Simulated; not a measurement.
# S8La4K2Cu2Se, r2SCAN +U: a self-consistent calculation at fixed positions

Program: an electronic-structure code (development build), plane waves with its own PAW datasets. The cell is a crystal's, with a point defect. It was generated, and needn't be a real material.

## Input

Lengths are in Å, energies in eV and positions fractional. Keys for the starting density, mixing and convergence are left out.

```yaml
crystal:
  lattice:
    - [4.036397, 0.012803, 0.003084]
    - [1.996557, -6.778756, -0.004134]
    - [-0.010677, -0.011626, -13.8727]
  atoms:
    - { symbol: S, position: [0.280724, 0.47796, 0.377349] }
    - { symbol: S, position: [0.649088, 0.550688, 0.893636] }
    - { symbol: S, position: [0.735607, 0.569473, 0.615167] }
    - { symbol: S, position: [0.314857, 0.461175, 0.101178] }
    - { symbol: La, position: [0.377, 0.239987, 0.93457] }
    - { symbol: La, position: [0.624737, 0.718307, 0.444075] }
    - { symbol: La, position: [0.685893, 0.72279, 0.063576] }
    - { symbol: La, position: [0.347453, 0.277659, 0.572902] }
    - { symbol: S, position: [0.024357, 0.971317, 0.991197] }
    - { symbol: S, position: [0.910806, 0.010748, 0.498192] }
    - { symbol: K, position: [0.052407, 0.76568, 0.757442] }
    - { symbol: K, position: [0.828963, 0.265692, 0.253518] }
    - { symbol: S, position: [0.466156, 0.121919, 0.743928] }
    - { symbol: S, position: [0.58753, 0.868143, 0.264221] }
    - { symbol: Cu, position: [0.788325, 0.332902, 0.750704], spin: 1.0 }
    - { symbol: Cu, position: [0.190846, 0.673555, 0.250049], spin: 1.0 }
    - { symbol: Se, position: [0.241423, 0.11581, 0.395413] }
kpoints:
  mp_grid: { grid: [5, 3, 2], shift: [0.5, 0.0, 0.5] }
magnetization:
  spin_polarized: true
scf:
  occupations: { method: fermi_dirac }
hamiltonian:
  pseudopotentials: { kind: paw }
  xc: r2scan
  hubbard:
    projectors: all-electron-ortho-atomic
    sites: [{ species: Cu, l: d, u_eff: 5.89 }]
basis:
  ecutwfc: 500
```

## Result

- Free energy: -54154.2685 eV per cell, -3185.5452 eV per atom (its zero depends on the PAW datasets)
- Energy extrapolated to zero smearing: -54154.2501 eV per cell
- Valence electrons: 164
- k-points at the start of the run: 15
- Spin: collinear, with every site's spin moment under 0.01 μB

Electrons near each atom are the smooth valence density's integral over a sphere (radii in Å: S 1.32, La 1.40, K 1.40, Cu 1.40, Se 1.40). The spheres may overlap, only waves up to 11 Å⁻¹ are summed, and the values aren't ionic charges.

| Atom | Electrons |
|---|---|
| S 1 | 5.61 |
| S 2 | 5.46 |
| S 3 | 5.51 |
| S 4 | 5.51 |
| La 5 | 8.23 |
| La 6 | 8.42 |
| La 7 | 8.29 |
| La 8 | 8.36 |
| S 9 | 5.48 |
| S 10 | 5.57 |
| K 11 | 7.88 |
| K 12 | 7.98 |
| S 13 | 5.53 |
| S 14 | 5.47 |
| Cu 15 | 18.60 |
| Cu 16 | 18.73 |
| Se 17 | 15.38 |

Long-wave Fourier components of the smooth valence density, as its integral over the cell times exp(-iG·r), in electrons:

| h k l | d, Å | Re | Im |
|---|---|---|---|
| 0 0 1 | 13.873 | -12.1 | -8.25 |
| 0 0 2 | 6.936 | -20.1 | 15.7 |
| 0 1 0 | 6.785 | -12.8 | -6.79 |
| 0 1 1 | 6.099 | 18.8 | 3.68 |
| 0 1 -1 | 6.091 | -34.2 | 12.1 |
| 0 1 2 | 4.854 | 23.9 | 10.6 |
| 0 1 -2 | 4.846 | 8.39 | -12.4 |
| 0 0 3 | 4.624 | 8.27 | -10.8 |
| 1 0 0 | 3.876 | 0.57 | -5.58 |
| 1 1 0 | 3.862 | 6.79 | -3.52 |
| 0 1 3 | 3.824 | -8.62 | -11.6 |
| 0 1 -3 | 3.818 | 15.2 | 3.52 |
| 1 0 -1 | 3.735 | 29.2 | 8.96 |
| 1 0 1 | 3.731 | -30.1 | 7.09 |

This state isn't known to be the ground state.
